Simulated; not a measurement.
# Br6CdPt, PBE: a self-consistent calculation at fixed positions

Program: an electronic-structure code (development build), plane waves with its own PAW datasets. The cell is a known structure type with other elements put in, then strained and with its atoms displaced. It was generated, and needn't be a real material.

## Input

Lengths are in Å, energies in eV and positions fractional. Keys for the starting density, mixing and convergence are left out.

```yaml
crystal:
  lattice:
    - [6.810513, -0.056996, 0.019341]
    - [-3.454617, 5.915005, 0.00882]
    - [-3.40329, 2.011001, 6.478572]
  atoms:
    - { symbol: Br, position: [0.24365, 0.110069, 0.788498] }
    - { symbol: Br, position: [0.93355, 0.383021, 0.768421] }
    - { symbol: Br, position: [0.589767, 0.741508, 0.760487] }
    - { symbol: Br, position: [0.770231, 0.969224, 0.17532] }
    - { symbol: Br, position: [0.080956, 0.64098, 0.198027] }
    - { symbol: Br, position: [0.406274, 0.264535, 0.255427] }
    - { symbol: Cd, position: [0.485281, 0.494677, 0.48085] }
    - { symbol: Pt, position: [0.040739, 0.01122, 0.013636] }
kpoints:
  mp_grid: { grid: [3, 3, 3], shift: [0.0, 0.5, 0.0] }
magnetization:
  spin_polarized: false
scf:
  occupations: { method: fermi_dirac, width: 0.0529 }
  lower_state_search: "off"
hamiltonian:
  pseudopotentials: { kind: paw }
  xc: pbe
basis:
  ecutwfc: 420
```

## Result

- Free energy: -37478.4827 eV per cell, -4684.8103 eV per atom (its zero depends on the PAW datasets)
- Energy extrapolated to zero smearing: -37478.4735 eV per cell
- Valence electrons: 80
- k-points at the start of the run: 14
- Spin: not polarised

Electrons near each atom are the smooth valence density's integral over a sphere (radii in Å: Br 1.40, Cd 1.40, Pt 1.40). The spheres may overlap, only waves up to 11 Å⁻¹ are summed, and the values aren't ionic charges.

| Atom | Electrons |
|---|---|
| Br 1 | 6.18 |
| Br 2 | 5.97 |
| Br 3 | 5.89 |
| Br 4 | 6.03 |
| Br 5 | 6.12 |
| Br 6 | 6.02 |
| Cd 7 | 18.49 |
| Pt 8 | 16.96 |

Long-wave Fourier components of the smooth valence density, as its integral over the cell times exp(-iG·r), in electrons:

| h k l | d, Å | Re | Im |
|---|---|---|---|
| 0 0 1 | 6.482 | 4.70 | -2.72 |
| 1 -1 -1 | 5.676 | 1.02 | -0.47 |
| 0 1 0 | 5.623 | -0.94 | -3.44 |
| 1 0 0 | 5.616 | -1.07 | -6.01 |
| 1 -1 0 | 5.072 | 32.8 | -0.72 |
| 0 1 1 | 5.049 | 33.8 | 0.20 |
| 1 0 -1 | 4.996 | 33.8 | -2.10 |
| 1 -1 -2 | 3.758 | 23.1 | -4.71 |
| 1 0 1 | 3.754 | 27.9 | -0.49 |
| 0 1 -1 | 3.737 | 28.0 | 0.58 |
| 1 -2 -1 | 3.425 | 14.6 | -2.69 |
| 2 -1 -1 | 3.405 | 15.2 | -3.92 |
| 1 1 0 | 3.375 | 18.0 | -1.04 |
| 1 -1 1 | 3.256 | -5.31 | -4.10 |

This state isn't known to be the ground state.
